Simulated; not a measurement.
# Ba3P3Na3, r2SCAN: a self-consistent calculation at fixed positions

Program: an electronic-structure code (development build), plane waves with its own PAW datasets. The cell is strained, with displaced atoms. It was generated, and needn't be a real material.

## Input

Lengths are in Å, energies in eV and positions fractional. Keys for the starting density, mixing and convergence are left out.

```yaml
crystal:
  lattice:
    - [3.904105, 6.678568, -0.086654]
    - [-3.889626, 6.670208, -0.043729]
    - [-0.025279, -0.044332, 4.659326]
  atoms:
    - { symbol: Ba, position: [0.578432, 0.417747, 0.504163] }
    - { symbol: Ba, position: [0.416146, 0.993483, 0.497315] }
    - { symbol: Ba, position: [0.985824, 0.599723, 0.502275] }
    - { symbol: P, position: [0.334374, 0.337261, 0.995503] }
    - { symbol: P, position: [0.662421, 0.664123, 0.003655] }
    - { symbol: Na, position: [0.236356, 0.76568, 0.004414] }
    - { symbol: Na, position: [0.763477, 0.005016, 0.00544] }
    - { symbol: Na, position: [0.999395, 0.232775, 0.987729] }
    - { symbol: P, position: [0.004028, 0.990479, 0.501071] }
kpoints:
  mp_grid: { grid: [3, 3, 4], shift: [0.0, 0.5, 0.5] }
magnetization:
  spin_polarized: false
scf:
  occupations: { method: gaussian, width: 0.2019 }
  lower_state_search: "off"
hamiltonian:
  pseudopotentials: { kind: paw }
  xc: r2scan
basis:
  ecutwfc: 500
```

## Result

- Free energy: -24645.3405 eV per cell, -2738.3712 eV per atom (its zero depends on the PAW datasets)
- Energy extrapolated to zero smearing: -24645.3405 eV per cell
- Valence electrons: 72
- k-points at the start of the run: 18
- Spin: not polarised

Electrons near each atom are the smooth valence density's integral over a sphere (radii in Å: Ba 1.40, P 1.39, Na 1.40). The spheres may overlap, only waves up to 11 Å⁻¹ are summed, and the values aren't ionic charges.

| Atom | Electrons |
|---|---|
| Ba 1 | 7.39 |
| Ba 2 | 7.39 |
| Ba 3 | 7.40 |
| P 4 | 4.41 |
| P 5 | 4.45 |
| Na 6 | 8.36 |
| Na 7 | 8.34 |
| Na 8 | 8.33 |
| P 9 | 4.43 |

Long-wave Fourier components of the smooth valence density, as the integral over the cell of the density times exp(-iG·r), in electrons:

| h k l | d, Å | Re | Im |
|---|---|---|---|
| 1 0 0 | 6.736 | 3.68 | 0.32 |
| 0 1 0 | 6.724 | 4.46 | 1.05 |
| 1 1 0 | 6.673 | 4.93 | 0.01 |
| 0 0 1 | 4.659 | 8.48 | 0.30 |
| 1 -1 0 | 3.897 | -2.60 | 3.09 |
| 2 1 0 | 3.867 | -3.53 | -4.04 |
| 1 0 -1 | 3.866 | 6.15 | -0.78 |
| 1 2 0 | 3.860 | -2.75 | 3.13 |
| 1 1 -1 | 3.855 | 6.14 | -0.18 |
| 0 1 -1 | 3.830 | 5.29 | -0.56 |
| 0 1 1 | 3.829 | 7.09 | -1.46 |
| 1 0 1 | 3.798 | 6.33 | 0.35 |
| 1 1 1 | 3.786 | 7.35 | -0.20 |
| 2 0 0 | 3.368 | 1.85 | 0.74 |

This state isn't known to be the ground state.
